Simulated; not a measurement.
# Ni2O2, r2SCAN +U with spin-orbit coupling: a self-consistent calculation at fixed positions

Program: an electronic-structure code (development build), plane waves with its own PAW datasets. The cell is strained, with displaced atoms. It was generated, and needn't be a real material.

## Input

Lengths are in Å, energies in eV and positions fractional. Keys for the starting density, mixing and convergence are left out.

```yaml
crystal:
  lattice:
    - [-2.108442, 4.014321, 2.09395]
    - [2.06139, -0.006522, 2.059942]
    - [2.099741, 2.025246, -0.044873]
  atoms:
    - { symbol: Ni, position: [0.019085, 0.983182, 0.0064], spin: 2, spin_axis: [0.71967, 0.69414, -0.01538] }
    - { symbol: Ni, position: [0.512244, 0.509462, 0.009865], spin: -2, spin_axis: [0.71967, 0.69414, -0.01538] }
    - { symbol: O, position: [0.245648, 0.796865, 0.4473] }
    - { symbol: O, position: [0.73003, 0.238637, 0.546122] }
kpoints:
  mp_grid: { grid: [4, 7, 7], shift: [0.0, 0.0, 0.5] }
magnetization:
  noncollinear: true
  spin_orbit: true
scf:
  occupations: { method: fermi_dirac }
hamiltonian:
  pseudopotentials: { kind: paw_fr }
  xc: r2scan
  hubbard:
    projectors: all-electron-ortho-atomic
    sites: [{ species: Ni, l: d, u_eff: 6.49 }]
basis:
  ecutwfc: 500
```

## Result

- Free energy: -12821.7186 eV per cell, -3205.4296 eV per atom (its zero depends on the PAW datasets)
- Energy extrapolated to zero smearing: -12821.7186 eV per cell
- Valence electrons: 48
- k-points at the start of the run: 196
- Spin: spinor wavefunctions
- Total spin moment of the cell: about (0.0, 0.0, 0.0) μB

Electrons near each atom are the smooth valence density's integral over a sphere (radii in Å: Ni 1.38, O 0.95). The spheres may overlap, only waves up to 11 Å⁻¹ are summed, and the values aren't ionic charges. The spin moments are the program's own, under a smooth weight round each atom that overlaps its neighbours', so an atom can show some of a neighbour's spin and they needn't add up to the total.

| Atom | Electrons | Spin moment (x, y, z), μB |
|---|---|---|
| Ni 1 | 17.82 | 1.23, 1.19, -0.03 |
| Ni 2 | 17.87 | -1.23, -1.19, 0.03 |
| O 3 | 5.87 | 0.07, 0.07, 0.00 |
| O 4 | 5.83 | -0.08, -0.08, 0.00 |

Eigenvalues of the Hubbard occupation matrices (spin and orbital together):

- Ni 1 3d: 0.09 0.14 0.99 1.00 1.00 1.00 1.00 1.00 1.00 1.00
- Ni 2 3d: 0.11 0.12 0.99 1.00 1.00 1.00 1.00 1.00 1.00 1.00

Long-wave Fourier components of the smooth valence density, as its integral over the cell times exp(-iG·r), in electrons:

| h k l | d, Å | Re | Im |
|---|---|---|---|
| 1 0 0 | 4.783 | -0.61 | -0.70 |
| 0 1 0 | 2.500 | 1.37 | 1.86 |
| 0 1 1 | 2.496 | 1.05 | 2.19 |
| 1 0 1 | 2.468 | -2.07 | -0.44 |
| 0 0 1 | 2.425 | 16.7 | -1.38 |
| 2 0 0 | 2.392 | 15.9 | -5.83 |
| 1 -1 0 | 2.368 | 16.1 | -4.26 |
| 1 1 1 | 2.357 | 15.9 | -2.87 |
| 1 -1 -1 | 2.092 | 27.8 | -0.47 |
| 1 1 0 | 2.090 | 27.9 | -1.85 |
| 2 0 1 | 2.018 | 26.4 | -4.14 |
| 1 0 -1 | 1.949 | 2.06 | -0.55 |
| 2 -1 0 | 1.876 | -1.03 | -2.56 |
| 2 1 1 | 1.867 | 0.05 | 0.98 |

This state isn't known to be the ground state.
